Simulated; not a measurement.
# RbF, a composed functional: a self-consistent calculation at fixed positions

Program: an electronic-structure code (development build), plane waves with its own PAW datasets. The cell is strained, with displaced atoms. It was generated, and needn't be a real material.

## Input

Lengths are in Å, energies in eV and positions fractional. Keys for the starting density, mixing and convergence are left out.

```yaml
crystal:
  lattice:
    - [0.086286, 2.746436, 2.736221]
    - [2.801421, 0.019702, 2.802805]
    - [2.795197, 2.806796, 0.025926]
  atoms:
    - { symbol: Rb, position: [0.98871, 0.018164, 0.979821] }
    - { symbol: F, position: [0.563621, 0.489382, 0.496394] }
kpoints:
  mp_grid: { grid: [4, 3, 3], shift: [0, 0, 0] }
magnetization:
  spin_polarized: false
scf:
  occupations: { method: fermi_dirac }
hamiltonian:
  pseudopotentials: { kind: paw }
  xc:
    exchange: pbe
    correlation: pbe
    exx: { coeff: 0.213, omega: 0.143 }
basis:
  ecutwfc: 420
```

## Result

The hybrid ran on the mesh above. Its free energy and density were then corrected to a 6×6×6 mesh, by adding the change that a PBE run showed between the two meshes.

- Free energy: -4080.0859 eV per cell, -2040.0430 eV per atom (its zero depends on the PAW datasets)
- Valence electrons: 16
- k-points at the start of the run: 19
- Spin: not polarised

Electrons near each atom are the smooth valence density's integral over a sphere (radii in Å: Rb 1.40, F 0.96). The spheres may overlap, only waves up to 11 Å⁻¹ are summed, and the values aren't ionic charges.

| Atom | Electrons |
|---|---|
| Rb 1 | 7.51 |
| F 2 | 6.73 |

Long-wave Fourier components of the smooth valence density, as the integral over the cell of the density times exp(-iG·r), in electrons:

| h k l | d, Å | Re | Im |
|---|---|---|---|
| 1 1 1 | 3.237 | -0.97 | 2.16 |
| 0 1 0 | 3.206 | -1.28 | -0.90 |
| 0 0 1 | 3.196 | -1.30 | 0.44 |
| 1 0 0 | 3.104 | -0.89 | 2.52 |
| 1 0 1 | 2.766 | 8.68 | -1.25 |
| 1 1 0 | 2.755 | 8.79 | -1.91 |
| 0 1 1 | 2.753 | 9.06 | 0.52 |
| 1 2 1 | 1.981 | 5.61 | -1.01 |
| 1 1 2 | 1.980 | 5.52 | -0.76 |
| 0 1 -1 | 1.967 | 5.60 | -0.24 |
| 2 1 1 | 1.937 | 4.54 | -2.26 |
| 1 -1 0 | 1.923 | 4.98 | -1.42 |
| 1 0 -1 | 1.915 | 5.04 | -1.64 |
| 1 2 2 | 1.688 | -2.17 | 0.77 |

This state isn't known to be the ground state.
